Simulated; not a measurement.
# Tl2Ta6Rb4, a composed functional: a self-consistent calculation at fixed positions

Program: an electronic-structure code (development build), plane waves with its own PAW datasets. The cell is a known structure type with other elements put in, at an estimated volume. It was generated, and needn't be a real material.

## Input

Lengths are in Å, energies in eV and positions fractional. Keys for the starting density, mixing and convergence are left out.

```yaml
crystal:
  lattice:
    - [5.564278, 0.0, 0.0]
    - [0.0, 6.627858, 0.0]
    - [0.0, 0.0, 8.892168]
  atoms:
    - { symbol: Tl, position: [0.25, 0.5, 0.57444] }
    - { symbol: Tl, position: [0.75, 0.5, 0.42556] }
    - { symbol: Ta, position: [0.25, 0.20949, 0.78478] }
    - { symbol: Ta, position: [0.25, 0.79051, 0.78478] }
    - { symbol: Ta, position: [0.75, 0.79051, 0.21522] }
    - { symbol: Ta, position: [0.75, 0.20949, 0.21522] }
    - { symbol: Ta, position: [0.0, 0.0, 0.0] }
    - { symbol: Ta, position: [0.5, 0.0, 0.0] }
    - { symbol: Rb, position: [0.25, 0.0, 0.3741] }
    - { symbol: Rb, position: [0.75, 0.0, 0.6259] }
    - { symbol: Rb, position: [0.25, 0.5, 0.1328] }
    - { symbol: Rb, position: [0.75, 0.5, 0.8672] }
kpoints:
  mp_grid: { grid: [3, 3, 2], shift: [0.0, 0.5, 0.0] }
magnetization:
  spin_polarized: false
scf:
  occupations: { method: fermi_dirac, width: 0.0686 }
  lower_state_search: "off"
hamiltonian:
  pseudopotentials: { kind: paw }
  xc: { exchange: r2scan, correlation: pbe }
basis:
  ecutwfc: 500
```

## Result

- Free energy: -95659.6263 eV per cell, -7971.6355 eV per atom (its zero depends on the PAW datasets)
- Energy extrapolated to zero smearing: -95659.5355 eV per cell
- Valence electrons: 140
- k-points at the start of the run: 8
- Spin: not polarised

Electrons near each atom are the smooth valence density's integral over a sphere (radii in Å: Tl 1.40, Ta 1.40, Rb 1.40). The spheres may overlap, only waves up to 11 Å⁻¹ are summed, and the values aren't ionic charges.

| Atom | Electrons |
|---|---|
| Tl 1 | 11.51 |
| Tl 2 | 11.51 |
| Ta 3 | 11.22 |
| Ta 4 | 11.22 |
| Ta 5 | 11.22 |
| Ta 6 | 11.22 |
| Ta 7 | 11.40 |
| Ta 8 | 11.40 |
| Rb 9 | 7.56 |
| Rb 10 | 7.56 |
| Rb 11 | 7.56 |
| Rb 12 | 7.56 |

Long-wave Fourier components of the smooth valence density, as its integral over the cell times exp(-iG·r), in electrons:

| h k l | d, Å | Re | Im |
|---|---|---|---|
| 0 0 1 | 8.892 | 12.4 | 0.00 |
| 0 1 0 | 6.628 | 11.4 | 0.00 |
| 0 1 1 | 5.314 | 23.0 | 0.00 |
| 0 1 -1 | 5.314 | 23.0 | 0.00 |
| 1 0 1 | 4.717 | 28.3 | 0.00 |
| 1 0 -1 | 4.717 | -28.3 | 0.00 |
| 0 0 2 | 4.446 | -4.81 | 0.00 |
| 1 1 1 | 3.843 | 0.99 | 0.00 |
| 1 1 -1 | 3.843 | -0.99 | 0.00 |
| 1 -1 1 | 3.843 | 0.99 | 0.00 |
| 1 -1 -1 | 3.843 | -0.99 | 0.00 |
| 0 1 2 | 3.692 | -0.45 | 0.00 |
| 0 1 -2 | 3.692 | -0.45 | 0.00 |
| 1 0 2 | 3.473 | 0.12 | 0.00 |

This state isn't known to be the ground state.
